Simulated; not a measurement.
# YCl6LiCsRb, a composed functional: a self-consistent calculation at fixed positions

Program: an electronic-structure code (development build), plane waves with its own PAW datasets. The cell is a crystal's, with a point defect. It was generated, and needn't be a real material.

## Input

Lengths are in Å, energies in eV and positions fractional. Keys for the starting density, mixing and convergence are left out.

```yaml
crystal:
  lattice:
    - [-0.014738, 5.210988, 5.222111]
    - [5.198155, -0.001801, 5.209174]
    - [5.187427, 5.187322, 0.008928]
  atoms:
    - { symbol: "Y", position: [0.009474, 0.000195, 0.005342] }
    - { symbol: Cl, position: [0.744351, 0.250216, 0.257537] }
    - { symbol: Cl, position: [0.253743, 0.7474, 0.250642] }
    - { symbol: Cl, position: [0.260414, 0.749714, 0.736061] }
    - { symbol: Cl, position: [0.745901, 0.253996, 0.742343] }
    - { symbol: Cl, position: [0.251204, 0.249494, 0.750887] }
    - { symbol: Cl, position: [0.74551, 0.754122, 0.256534] }
    - { symbol: Li, position: [0.506017, 0.487208, 0.505608] }
    - { symbol: Cs, position: [0.255282, 0.261538, 0.23642] }
    - { symbol: Rb, position: [0.753969, 0.752047, 0.754302] }
kpoints:
  mp_grid: { grid: [3, 3, 3], shift: [0.0, 0.5, 0.0] }
magnetization:
  spin_polarized: false
scf:
  occupations: { method: fermi_dirac }
  lower_state_search: "off"
hamiltonian:
  pseudopotentials: { kind: paw }
  xc:
    exchange: { pbe: { weight: 1.0, kappa: 0.999, mu: 0.1695 } }
    correlation: { pbe: { weight: 1.0, beta: 0.0554 } }
total_charge: -2
basis:
  ecutwfc: 420
```

## Result

- Free energy: -19331.0241 eV per cell, -1933.1024 eV per atom (its zero depends on the PAW datasets)
- Energy extrapolated to zero smearing: -19330.8824 eV per cell
- Valence electrons: 76
- k-points at the start of the run: 14
- Spin: not polarised

Electrons near each atom are the smooth valence density's integral over a sphere (radii in Å: Y 1.40, Cl 1.28, Li 1.40, Cs 1.40, Rb 1.40). The spheres may overlap, only waves up to 11 Å⁻¹ are summed, and the values aren't ionic charges.

| Atom | Electrons |
|---|---|
| Y 1 | 9.22 |
| Cl 2 | 6.30 |
| Cl 3 | 6.30 |
| Cl 4 | 6.28 |
| Cl 5 | 6.28 |
| Cl 6 | 6.31 |
| Cl 7 | 6.28 |
| Li 8 | 2.68 |
| Cs 9 | 6.74 |
| Rb 10 | 7.47 |

Long-wave Fourier components of the smooth valence density, as its integral over the cell times exp(-iG·r), in electrons:

| h k l | d, Å | Re | Im |
|---|---|---|---|
| 1 0 0 | 6.029 | 5.22 | 0.08 |
| 0 1 0 | 6.009 | 5.92 | 0.32 |
| 1 1 1 | 6.006 | 5.61 | -1.33 |
| 0 0 1 | 5.992 | 5.79 | 0.30 |
| 1 1 0 | 5.211 | 9.42 | 0.28 |
| 0 1 1 | 5.200 | 9.42 | -0.42 |
| 1 0 1 | 5.200 | 9.41 | -1.28 |
| 2 1 1 | 3.689 | 8.78 | -1.92 |
| 1 -1 0 | 3.686 | 8.85 | -0.25 |
| 1 0 -1 | 3.682 | 8.93 | -0.84 |
| 1 2 1 | 3.679 | 8.75 | -0.84 |
| 0 1 -1 | 3.673 | 8.75 | -0.17 |
| 1 1 2 | 3.668 | 8.77 | -2.14 |
| 2 1 0 | 3.147 | 3.13 | -1.83 |

This state isn't known to be the ground state.
